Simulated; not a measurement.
# Li4Fe2Si2O8, a composed functional: a self-consistent calculation at fixed positions

Program: an electronic-structure code (development build), plane waves with its own PAW datasets. The cell is strained, with displaced atoms. It was generated, and needn't be a real material.

## Input

Lengths are in Å, energies in eV and positions fractional. Keys for the starting density, mixing and convergence are left out.

```yaml
crystal:
  lattice:
    - [6.360669, 0.000187, 0.004202]
    - [0.00016, 5.41859, -0.002394]
    - [0.003328, -0.002225, 5.031331]
  atoms:
    - { symbol: Li, position: [0.24537, 0.330895, 0.006275] }
    - { symbol: Li, position: [0.256539, 0.666854, 0.511762] }
    - { symbol: Li, position: [0.761278, 0.326822, 0.011844] }
    - { symbol: Li, position: [0.749535, 0.670589, 0.50714] }
    - { symbol: Fe, position: [0.506071, 0.822811, 0.997454] }
    - { symbol: Fe, position: [0.000974, 0.163925, 0.502778] }
    - { symbol: Si, position: [0.996801, 0.831247, 0.001994] }
    - { symbol: Si, position: [0.505666, 0.166237, 0.511094] }
    - { symbol: O, position: [0.224487, 0.689073, 0.895854] }
    - { symbol: O, position: [0.27886, 0.317679, 0.393151] }
    - { symbol: O, position: [0.77548, 0.680152, 0.886914] }
    - { symbol: O, position: [0.713844, 0.326482, 0.391441] }
    - { symbol: O, position: [0.995453, 0.12442, 0.917818] }
    - { symbol: O, position: [0.505169, 0.861359, 0.414746] }
    - { symbol: O, position: [0.505486, 0.162378, 0.84804] }
    - { symbol: O, position: [0.001178, 0.831612, 0.342488] }
kpoints:
  mp_grid: { grid: [3, 4, 4], shift: [0.5, 0.0, 0.5] }
magnetization:
  spin_polarized: false
scf:
  occupations: { method: fermi_dirac }
  lower_state_search: "off"
hamiltonian:
  pseudopotentials: { kind: paw }
  xc: { exchange: { rpbe: 0.69, b88: 0.31 }, correlation: pbesol }
basis:
  ecutwfc: 420
```

## Result

- Free energy: -15658.3271 eV per cell, -978.6454 eV per atom (its zero depends on the PAW datasets)
- Energy extrapolated to zero smearing: -15658.0527 eV per cell
- Valence electrons: 100
- k-points at the start of the run: 24
- Spin: not polarised

Electrons near each atom are the smooth valence density's integral over a sphere (radii in Å: Li 1.40, Fe 1.40, Si 1.40, O 0.95). The spheres may overlap, only waves up to 11 Å⁻¹ are summed, and the values aren't ionic charges.

| Atom | Electrons |
|---|---|
| Li 1 | 3.43 |
| Li 2 | 3.55 |
| Li 3 | 3.63 |
| Li 4 | 3.74 |
| Fe 5 | 15.73 |
| Fe 6 | 15.59 |
| Si 7 | 6.13 |
| Si 8 | 5.89 |
| O 9 | 5.78 |
| O 10 | 5.75 |
| O 11 | 5.78 |
| O 12 | 5.78 |
| O 13 | 5.82 |
| O 14 | 5.76 |
| O 15 | 5.79 |
| O 16 | 5.78 |

Long-wave Fourier components of the smooth valence density, as its integral over the cell times exp(-iG·r), in electrons:

| h k l | d, Å | Re | Im |
|---|---|---|---|
| 1 0 0 | 6.361 | -0.34 | 1.07 |
| 0 1 0 | 5.419 | 15.2 | 1.19 |
| 0 0 1 | 5.031 | 0.14 | 0.42 |
| 1 1 0 | 4.125 | 0.97 | -15.2 |
| 1 -1 0 | 4.125 | 1.71 | 15.4 |
| 1 0 1 | 3.949 | -16.3 | -0.62 |
| 1 0 -1 | 3.943 | -15.8 | 1.67 |
| 0 1 -1 | 3.689 | 0.85 | 19.5 |
| 0 1 1 | 3.685 | -0.94 | 20.8 |
| 1 -1 1 | 3.192 | -9.43 | -0.90 |
| 1 1 1 | 3.190 | -7.95 | -1.72 |
| 1 1 -1 | 3.190 | -8.74 | 1.34 |
| 1 -1 -1 | 3.187 | -8.41 | 2.62 |
| 2 0 0 | 3.180 | 18.9 | -1.61 |

This state isn't known to be the ground state.
